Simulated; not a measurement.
# Tl2Cl2, PBEsol with spin-orbit coupling: a self-consistent calculation at fixed positions

Program: an electronic-structure code (development build), plane waves with its own PAW datasets. The cell is strained, with displaced atoms. It was generated, and needn't be a real material.

## Input

Lengths are in Å, energies in eV and positions fractional. Keys for the starting density, mixing and convergence are left out.

```yaml
crystal:
  lattice:
    - [3.783175, 0.153387, -3.812329]
    - [-0.005892, 3.911671, -0.159279]
    - [3.878732, -0.165171, 3.907885]
  atoms:
    - { symbol: Tl, position: [0.04319, 8.2e-05, 0.044612] }
    - { symbol: Tl, position: [0.519554, 0.99121, 0.493009] }
    - { symbol: Cl, position: [0.00387, 0.481152, 0.525188] }
    - { symbol: Cl, position: [0.466785, 0.522666, 0.035274] }
kpoints:
  mp_grid: { grid: [4, 5, 4], shift: [0.0, 0.0, 0.0] }
magnetization:
  noncollinear: true
  spin_orbit: true
scf:
  occupations: { method: fermi_dirac, width: 0.0649 }
hamiltonian:
  pseudopotentials: { kind: paw_fr }
  xc: pbesol
basis:
  ecutwfc: 420
```

## Result

- Free energy: -24786.1838 eV per cell, -6196.5460 eV per atom (its zero depends on the PAW datasets)
- Energy extrapolated to zero smearing: -24786.1838 eV per cell
- Valence electrons: 40
- k-points at the start of the run: 42
- Spin: spinor wavefunctions, with every site's spin moment under 0.01 μB

Electrons near each atom are the smooth valence density's integral over a sphere (radii in Å: Tl 1.40, Cl 1.28). The spheres may overlap, only waves up to 11 Å⁻¹ are summed, and the values aren't ionic charges.

| Atom | Electrons |
|---|---|
| Tl 1 | 11.14 |
| Tl 2 | 11.11 |
| Cl 3 | 6.12 |
| Cl 4 | 6.14 |

Long-wave Fourier components of the smooth valence density, as its integral over the cell times exp(-iG·r), in electrons:

| h k l | d, Å | Re | Im |
|---|---|---|---|
| 0 0 1 | 5.498 | -0.47 | -3.69 |
| 1 0 0 | 5.364 | -0.13 | -2.81 |
| 0 1 0 | 3.902 | 7.91 | 0.57 |
| 1 0 -1 | 3.849 | 8.16 | -3.89 |
| 1 0 1 | 3.830 | 6.57 | -4.23 |
| 0 1 -1 | 3.275 | -0.42 | 2.75 |
| 1 1 0 | 3.243 | -0.24 | -1.59 |
| 0 1 1 | 3.096 | 0.00 | -1.50 |
| 1 -1 0 | 3.075 | -0.33 | 1.16 |
| 1 1 -1 | 2.860 | 19.4 | 1.08 |
| 0 0 2 | 2.749 | 17.2 | -5.05 |
| 1 -1 1 | 2.735 | 17.4 | -4.56 |
| 1 1 1 | 2.731 | 17.5 | -4.06 |
| 2 0 0 | 2.682 | 16.7 | -3.52 |

This state isn't known to be the ground state.
